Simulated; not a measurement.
# NaO, a composed functional: a self-consistent calculation at fixed positions

Program: an electronic-structure code (development build), plane waves with its own PAW datasets. The cell is a known structure type with other elements put in, at an estimated volume. It was generated, and needn't be a real material.

## Input

Lengths are in Å, energies in eV and positions fractional. Keys for the starting density, mixing and convergence are left out.

```yaml
crystal:
  lattice:
    - [0.0, 2.481937, 2.481937]
    - [2.481937, 0.0, 2.481937]
    - [2.481937, 2.481937, 0.0]
  atoms:
    - { symbol: Na, position: [0.0, 0.0, 0.0] }
    - { symbol: O, position: [0.5, 0.5, 0.5] }
kpoints:
  mp_grid: { grid: [6, 6, 6], shift: [0.0, 0.0, 0.0] }
magnetization:
  spin_polarized: false
scf:
  occupations: { method: methfessel_paxton, width: 0.0321 }
  lower_state_search: "off"
hamiltonian:
  pseudopotentials: { kind: paw }
  xc: { exchange: r2scan, correlation: pbesol }
basis:
  ecutwfc: 500
```

## Result

- Free energy: -2058.5642 eV per cell, -1029.2821 eV per atom (its zero depends on the PAW datasets)
- Energy extrapolated to zero smearing: -2058.5641 eV per cell
- Valence electrons: 15
- k-points at the start of the run: 16
- Spin: not polarised

Electrons near each atom are the smooth valence density's integral over a sphere (radii in Å: Na 1.40, O 0.95). The spheres may overlap, only waves up to 11 Å⁻¹ are summed, and the values aren't ionic charges.

| Atom | Electrons |
|---|---|
| Na 1 | 8.31 |
| O 2 | 5.38 |

Long-wave Fourier components of the smooth valence density, as the integral over the cell of the density times exp(-iG·r), in electrons:

| h k l | d, Å | Re | Im |
|---|---|---|---|
| 0 1 0 | 2.866 | 2.25 | 0.00 |
| 1 0 0 | 2.866 | 2.25 | 0.00 |
| 0 0 1 | 2.866 | 2.25 | 0.00 |
| 1 1 1 | 2.866 | 2.25 | 0.00 |
| 0 1 1 | 2.482 | 9.93 | 0.00 |
| 1 0 1 | 2.482 | 9.93 | 0.00 |
| 1 1 0 | 2.482 | 9.93 | 0.00 |
| 1 -1 0 | 1.755 | 7.15 | 0.00 |
| 0 1 -1 | 1.755 | 7.15 | 0.00 |
| 1 0 -1 | 1.755 | 7.15 | 0.00 |
| 1 2 1 | 1.755 | 7.15 | 0.00 |
| 2 1 1 | 1.755 | 7.15 | 0.00 |
| 1 1 2 | 1.755 | 7.15 | 0.00 |
| 0 2 1 | 1.497 | 2.28 | 0.00 |

This state isn't known to be the ground state.
